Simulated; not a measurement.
# Cs3CeF6, a composed functional: a self-consistent calculation at fixed positions

Program: an electronic-structure code (development build), plane waves with its own PAW datasets. The cell matches entry 1527530 of the Crystallography Open Database, at 0.967 times its volume per atom.

## Input

Lengths are in Å, energies in eV and positions fractional. Keys for the starting density, mixing and convergence are left out.

```yaml
crystal:
  lattice:
    - [0.0, 4.91041306, 4.91041306]
    - [4.91041306, 0.0, 4.91041306]
    - [4.91041306, 4.91041306, 0.0]
  atoms:
    - { symbol: Cs, position: [0.5, 0.5, 0.5] }
    - { symbol: Cs, position: [0.25, 0.25, 0.25] }
    - { symbol: Cs, position: [0.75, 0.75, 0.75] }
    - { symbol: Ce, position: [0.0, 0.0, 0.0] }
    - { symbol: F, position: [0.8, 0.2, 0.2] }
    - { symbol: F, position: [0.2, 0.8, 0.2] }
    - { symbol: F, position: [0.2, 0.8, 0.8] }
    - { symbol: F, position: [0.8, 0.2, 0.8] }
    - { symbol: F, position: [0.2, 0.2, 0.8] }
    - { symbol: F, position: [0.8, 0.8, 0.2] }
kpoints:
  mp_grid: { grid: [3, 3, 3], shift: [0.0, 0.0, 0.0] }
magnetization:
  spin_polarized: false
scf:
  occupations: { method: methfessel_paxton, width: 0.0151 }
  lower_state_search: "off"
hamiltonian:
  pseudopotentials: { kind: paw }
  xc: { exchange: r2scan, correlation: pbe }
total_charge: 2
basis:
  ecutwfc: 500
```

## Result

- Free energy: -28526.4402 eV per cell, -2852.6440 eV per atom (its zero depends on the PAW datasets)
- Energy extrapolated to zero smearing: -28526.4403 eV per cell
- Valence electrons: 79
- k-points at the start of the run: 4
- Spin: not polarised

Electrons near each atom are the smooth valence density's integral over a sphere (radii in Å: Cs 1.40, Ce 1.40, F 0.96). The spheres may overlap, only waves up to 11 Å⁻¹ are summed, and the values aren't ionic charges.

| Atom | Electrons |
|---|---|
| Cs 1 | 6.64 |
| Cs 2 | 6.64 |
| Cs 3 | 6.64 |
| Ce 4 | 10.48 |
| F 5 | 6.76 |
| F 6 | 6.76 |
| F 7 | 6.76 |
| F 8 | 6.76 |
| F 9 | 6.76 |
| F 10 | 6.76 |

Long-wave Fourier components of the smooth valence density, as its integral over the cell times exp(-iG·r), in electrons:

| h k l | d, Å | Re | Im |
|---|---|---|---|
| 0 0 1 | 5.670 | 14.6 | 0.00 |
| 0 1 0 | 5.670 | 14.6 | 0.00 |
| 1 0 0 | 5.670 | 14.6 | 0.00 |
| 1 1 1 | 5.670 | 14.6 | 0.00 |
| 0 1 1 | 4.910 | 17.7 | 0.00 |
| 1 0 1 | 4.910 | 17.7 | 0.00 |
| 1 1 0 | 4.910 | 17.7 | 0.00 |
| 0 1 -1 | 3.472 | 9.97 | 0.00 |
| 1 0 -1 | 3.472 | 9.97 | 0.00 |
| 1 1 2 | 3.472 | 9.97 | 0.00 |
| 1 2 1 | 3.472 | 9.97 | 0.00 |
| 1 -1 0 | 3.472 | 9.97 | 0.00 |
| 2 1 1 | 3.472 | 9.97 | 0.00 |
| 0 1 2 | 2.961 | -0.57 | 0.00 |

This state isn't known to be the ground state.
